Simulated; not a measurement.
# Sn3Rh3Ho3, PBE: a self-consistent calculation at fixed positions

Program: an electronic-structure code (development build), plane waves with its own PAW datasets. The cell matches entry 7222596 of the Crystallography Open Database, at 0.972 times its volume per atom.

## Input

Lengths are in Å, energies in eV and positions fractional. Keys for the starting density, mixing and convergence are left out.

```yaml
crystal:
  lattice:
    - [3.736883, 6.47247, 0.0]
    - [-3.736883, 6.47247, 0.0]
    - [0.0, 0.0, 3.735397]
  atoms:
    - { symbol: Sn, position: [0.73784, 0.26216, 0.5] }
    - { symbol: Sn, position: [0.26216, 0.0, 0.5] }
    - { symbol: Sn, position: [0.0, 0.73784, 0.5] }
    - { symbol: Rh, position: [0.0, 0.0, 0.0] }
    - { symbol: Ho, position: [0.40395, 0.59605, 0.0] }
    - { symbol: Ho, position: [0.59605, 0.0, 0.0] }
    - { symbol: Ho, position: [0.0, 0.40395, 0.0] }
    - { symbol: Rh, position: [0.3333, 0.3334, 0.5] }
    - { symbol: Rh, position: [0.6667, 0.6666, 0.5] }
kpoints:
  mp_grid: { grid: [3, 3, 5], shift: [0.0, 0.0, 0.5] }
magnetization:
  spin_polarized: false
scf:
  occupations: { method: fermi_dirac }
  lower_state_search: "off"
hamiltonian:
  pseudopotentials: { kind: paw }
  xc: pbe
basis:
  ecutwfc: 420
```

## Result

- Free energy: -71239.1915 eV per cell, -7915.4657 eV per atom (its zero depends on the PAW datasets)
- Energy extrapolated to zero smearing: -71238.1841 eV per cell
- Valence electrons: 156
- k-points at the start of the run: 12
- Spin: not polarised

Electrons near each atom are the smooth valence density's integral over a sphere (radii in Å: Sn 1.40, Rh 1.40, Ho 1.40). The spheres may overlap, only waves up to 11 Å⁻¹ are summed, and the values aren't ionic charges.

| Atom | Electrons |
|---|---|
| Sn 1 | 12.45 |
| Sn 2 | 12.45 |
| Sn 3 | 12.45 |
| Rh 4 | 16.48 |
| Ho 5 | 19.07 |
| Ho 6 | 19.07 |
| Ho 7 | 19.07 |
| Rh 8 | 16.33 |
| Rh 9 | 16.33 |

Long-wave Fourier components of the smooth valence density, as its integral over the cell times exp(-iG·r), in electrons:

| h k l | d, Å | Re | Im |
|---|---|---|---|
| 0 1 0 | 6.473 | -1.81 | 0.00 |
| 1 0 0 | 6.473 | -1.79 | 0.00 |
| 1 1 0 | 6.473 | -1.79 | 0.00 |
| 1 -1 0 | 3.737 | 6.71 | 11.4 |
| 1 2 0 | 3.737 | 6.71 | 11.4 |
| 2 1 0 | 3.737 | 6.71 | -11.4 |
| 0 0 1 | 3.735 | 4.94 | 0.00 |
| 0 2 0 | 3.236 | 16.0 | 0.00 |
| 2 0 0 | 3.236 | 15.9 | 0.00 |
| 2 2 0 | 3.236 | 15.9 | 0.00 |
| 0 1 1 | 3.235 | 6.33 | 0.00 |
| 0 1 -1 | 3.235 | 6.33 | 0.00 |
| 1 0 1 | 3.235 | 6.32 | 0.00 |
| 1 0 -1 | 3.235 | 6.32 | 0.00 |

This state isn't known to be the ground state.
